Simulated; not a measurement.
# N3Ag2O2C2, PBE: a self-consistent calculation at fixed positions

Program: an electronic-structure code (development build), plane waves with its own PAW datasets. The cell is a crystal's, with a point defect. It was generated, and needn't be a real material.

## Input

Lengths are in Å, energies in eV and positions fractional. Keys for the starting density, mixing and convergence are left out.

```yaml
crystal:
  lattice:
    - [5.793156, 0.139733, 0.047442]
    - [0.162685, 6.431531, -0.169379]
    - [0.029611, -0.090803, 3.539985]
  atoms:
    - { symbol: "N", position: [0.774426, 0.262298, 0.172331] }
    - { symbol: "N", position: [0.209068, 0.750605, 0.806571] }
    - { symbol: Ag, position: [0.00325, 0.974675, 0.980209] }
    - { symbol: Ag, position: [0.007671, 0.504918, 0.994068] }
    - { symbol: O, position: [0.337594, 0.257478, 0.431544] }
    - { symbol: O, position: [0.613609, 0.731103, 0.590055] }
    - { symbol: C, position: [0.549743, 0.247619, 0.301788] }
    - { symbol: C, position: [0.416049, 0.772088, 0.66332] }
    - { symbol: "N", position: [0.459266, 0.523862, 0.195549] }
kpoints:
  mp_grid: { grid: [3, 3, 5], shift: [0.0, 0.0, 0.5] }
magnetization:
  spin_polarized: false
scf:
  occupations: { method: gaussian, width: 0.0655 }
  lower_state_search: "off"
hamiltonian:
  pseudopotentials: { kind: paw }
  xc: pbe
basis:
  ecutwfc: 420
```

## Result

- Free energy: -17956.4186 eV per cell, -1995.1576 eV per atom (its zero depends on the PAW datasets)
- Energy extrapolated to zero smearing: -17956.4048 eV per cell
- Valence electrons: 73
- k-points at the start of the run: 23
- Spin: not polarised

Electrons near each atom are the smooth valence density's integral over a sphere (radii in Å: N 1.02, Ag 1.40, O 0.95, C 1.06). The spheres may overlap, only waves up to 11 Å⁻¹ are summed, and the values aren't ionic charges.

| Atom | Electrons |
|---|---|
| N 1 | 4.92 |
| N 2 | 5.24 |
| Ag 3 | 18.19 |
| Ag 4 | 17.91 |
| O 5 | 5.74 |
| O 6 | 5.95 |
| C 7 | 4.58 |
| C 8 | 5.25 |
| N 9 | 4.31 |

Long-wave Fourier components of the smooth valence density, as its integral over the cell times exp(-iG·r), in electrons:

| h k l | d, Å | Re | Im |
|---|---|---|---|
| 0 1 0 | 6.419 | -5.47 | 3.88 |
| 1 0 0 | 5.787 | 18.0 | -3.92 |
| 1 1 0 | 4.409 | 6.98 | 2.60 |
| 1 -1 0 | 4.195 | 1.06 | -1.09 |
| 0 0 1 | 3.536 | 21.7 | -0.55 |
| 0 2 0 | 3.210 | 8.63 | 2.77 |
| 0 1 -1 | 3.168 | 13.3 | -2.44 |
| 1 0 1 | 3.042 | 35.0 | 5.41 |
| 0 1 1 | 3.030 | -14.9 | 6.39 |
| 1 0 -1 | 2.993 | 27.2 | -4.16 |
| 2 0 0 | 2.893 | 22.4 | -0.63 |
| 1 2 0 | 2.868 | 28.9 | 3.76 |
| 1 1 -1 | 2.789 | 3.14 | 5.15 |
| 1 -1 1 | 2.770 | -9.86 | -4.42 |

This state isn't known to be the ground state.
